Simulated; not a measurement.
# Co2Te4PbVO3, r2SCAN: a self-consistent calculation at fixed positions

Program: an electronic-structure code (development build), plane waves with its own PAW datasets. The cell is a stack of two films. It was generated, and needn't be a real material.

## Input

Lengths are in Å, energies in eV and positions fractional. Keys for the starting density, mixing and convergence are left out.

```yaml
crystal:
  lattice:
    - [5.044725, -0.010034, -0.036524]
    - [0.007716, -3.849517, -0.028484]
    - [-0.078471, 0.079583, 10.655837]
  atoms:
    - { symbol: Co, position: [0.329541, 0.508165, 0.160785], spin: 3.0 }
    - { symbol: Co, position: [0.846513, 0.994551, 0.461785], spin: 3.0 }
    - { symbol: Te, position: [0.531419, 0.510841, 0.38409] }
    - { symbol: Te, position: [0.59634, 0.026517, 0.064719] }
    - { symbol: Te, position: [0.08179, 0.543577, 0.566251] }
    - { symbol: Te, position: [0.057924, 0.023622, 0.251754] }
    - { symbol: Pb, position: [0.429098, 0.648852, 0.89471] }
    - { symbol: V, position: [0.990059, 0.119037, 0.718841], spin: 2.0 }
    - { symbol: O, position: [0.657064, 0.132501, 0.721539] }
    - { symbol: O, position: [0.088553, 0.618267, 0.719037] }
    - { symbol: O, position: [0.145618, 0.126417, 0.891936] }
kpoints:
  mp_grid: { grid: [4, 5, 2], shift: [0.5, 0.5, 0.0] }
magnetization:
  spin_polarized: true
scf:
  occupations: { method: gaussian, width: 0.1306 }
hamiltonian:
  pseudopotentials: { kind: paw }
  xc: r2scan
basis:
  ecutwfc: 500
```

## Result

- Free energy: -54779.7888 eV per cell, -4979.9808 eV per atom (its zero depends on the PAW datasets)
- Energy extrapolated to zero smearing: -54779.7734 eV per cell
- Valence electrons: 143
- k-points at the start of the run: 20
- Spin: collinear
- Total spin moment of the cell: about 3.2 μB

Electrons near each atom are the smooth valence density's integral over a sphere (radii in Å: Co 1.39, Te 1.40, Pb 1.40, V 1.40, O 0.95). The spheres may overlap, only waves up to 11 Å⁻¹ are summed, and the values aren't ionic charges. The spin moments are the program's own, from other spheres that don't overlap.

| Atom | Electrons | Spin moment, μB |
|---|---|---|
| Co 1 | 16.76 | 1.10 |
| Co 2 | 16.83 | 1.32 |
| Te 3 | 14.20 | -0.03 |
| Te 4 | 14.37 | -0.04 |
| Te 5 | 15.33 | -0.01 |
| Te 6 | 14.20 | -0.06 |
| Pb 7 | 12.15 | 0.00 |
| V 8 | 13.50 | 0.72 |
| O 9 | 5.65 | -0.08 |
| O 10 | 6.11 | 0.02 |
| O 11 | 5.61 | -0.02 |

Long-wave Fourier components of the smooth valence density, as its integral over the cell times exp(-iG·r), in electrons:

| h k l | d, Å | Re | Im |
|---|---|---|---|
| 0 0 1 | 10.654 | -8.30 | -7.67 |
| 0 0 2 | 5.327 | -3.24 | -4.50 |
| 1 0 0 | 5.044 | 7.15 | -8.41 |
| 1 0 -1 | 4.585 | -26.7 | -32.5 |
| 1 0 1 | 4.534 | -31.7 | 1.20 |
| 0 1 0 | 3.849 | 5.07 | -1.69 |
| 1 0 -2 | 3.690 | -3.26 | 26.7 |
| 0 1 -1 | 3.637 | 1.86 | -2.65 |
| 1 0 2 | 3.636 | -21.8 | 6.03 |
| 0 1 1 | 3.603 | 6.19 | 0.97 |
| 0 0 3 | 3.551 | -12.6 | -11.9 |
| 0 1 -2 | 3.142 | 5.40 | 4.26 |
| 0 1 2 | 3.098 | -3.71 | 13.3 |
| 1 1 0 | 3.066 | 30.2 | 23.1 |

This state isn't known to be the ground state.
